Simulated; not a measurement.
# BaMg2Os2B2, PBE with spin-orbit coupling: a self-consistent calculation at fixed positions

Program: an electronic-structure code (development build), plane waves with its own PAW datasets. The cell is a known structure type with other elements put in, then strained and with its atoms displaced. It was generated, and needn't be a real material.

## Input

Lengths are in Å, energies in eV and positions fractional. Keys for the starting density, mixing and convergence are left out.

```yaml
crystal:
  lattice:
    - [2.090842, 3.713256, -0.015594]
    - [-2.17456, 3.761591, -0.000725]
    - [-2.174859, 1.252099, 8.26599]
  atoms:
    - { symbol: Ba, position: [0.050799, 0.956639, 0.990361] }
    - { symbol: Mg, position: [0.859193, 0.290835, 0.591789] }
    - { symbol: Mg, position: [0.149057, 0.721972, 0.413927] }
    - { symbol: Os, position: [0.373247, 0.170502, 0.290057] }
    - { symbol: Os, position: [0.599547, 0.805775, 0.725806] }
    - { symbol: B, position: [0.800734, 0.415447, 0.296762] }
    - { symbol: B, position: [0.186078, 0.574265, 0.722675] }
kpoints:
  mp_grid: { grid: [5, 5, 2], shift: [0.5, 0.0, 0.5] }
magnetization:
  noncollinear: true
  spin_orbit: true
scf:
  occupations: { method: fermi_dirac }
hamiltonian:
  pseudopotentials: { kind: paw_fr }
  xc: pbe
basis:
  ecutwfc: 420
```

## Result

- Free energy: -32937.5009 eV per cell, -4705.3573 eV per atom (its zero depends on the PAW datasets)
- Energy extrapolated to zero smearing: -32937.4287 eV per cell
- Valence electrons: 68
- k-points at the start of the run: 25
- Spin: spinor wavefunctions, with every site's spin moment under 0.01 μB

Electrons near each atom are the smooth valence density's integral over a sphere (radii in Å: Ba 1.40, Mg 1.40, Os 1.40, B 1.15). The spheres may overlap, only waves up to 11 Å⁻¹ are summed, and the values aren't ionic charges.

| Atom | Electrons |
|---|---|
| Ba 1 | 7.43 |
| Mg 2 | 9.23 |
| Mg 3 | 9.24 |
| Os 4 | 14.74 |
| Os 5 | 14.75 |
| B 6 | 2.58 |
| B 7 | 2.55 |

Long-wave Fourier components of the smooth valence density, as its integral over the cell times exp(-iG·r), in electrons:

| h k l | d, Å | Re | Im |
|---|---|---|---|
| 0 0 1 | 8.261 | -14.6 | 1.18 |
| 0 0 2 | 4.130 | -12.6 | 3.02 |
| 0 1 1 | 3.701 | -7.04 | 0.42 |
| 1 1 0 | 3.697 | -4.45 | -4.08 |
| 1 0 0 | 3.625 | -1.13 | -3.07 |
| 0 1 0 | 3.577 | 6.78 | 1.92 |
| 1 1 1 | 3.573 | 11.7 | 1.59 |
| 1 0 -1 | 3.525 | 16.0 | 0.32 |
| 0 1 2 | 3.208 | -7.94 | 2.29 |
| 1 1 -1 | 3.206 | -11.6 | -0.27 |
| 1 0 1 | 3.145 | -17.0 | -0.74 |
| 0 1 -1 | 2.980 | 14.8 | 2.82 |
| 1 1 2 | 2.977 | 10.4 | 1.56 |
| 1 0 -2 | 2.960 | 4.61 | 0.02 |

This state isn't known to be the ground state.
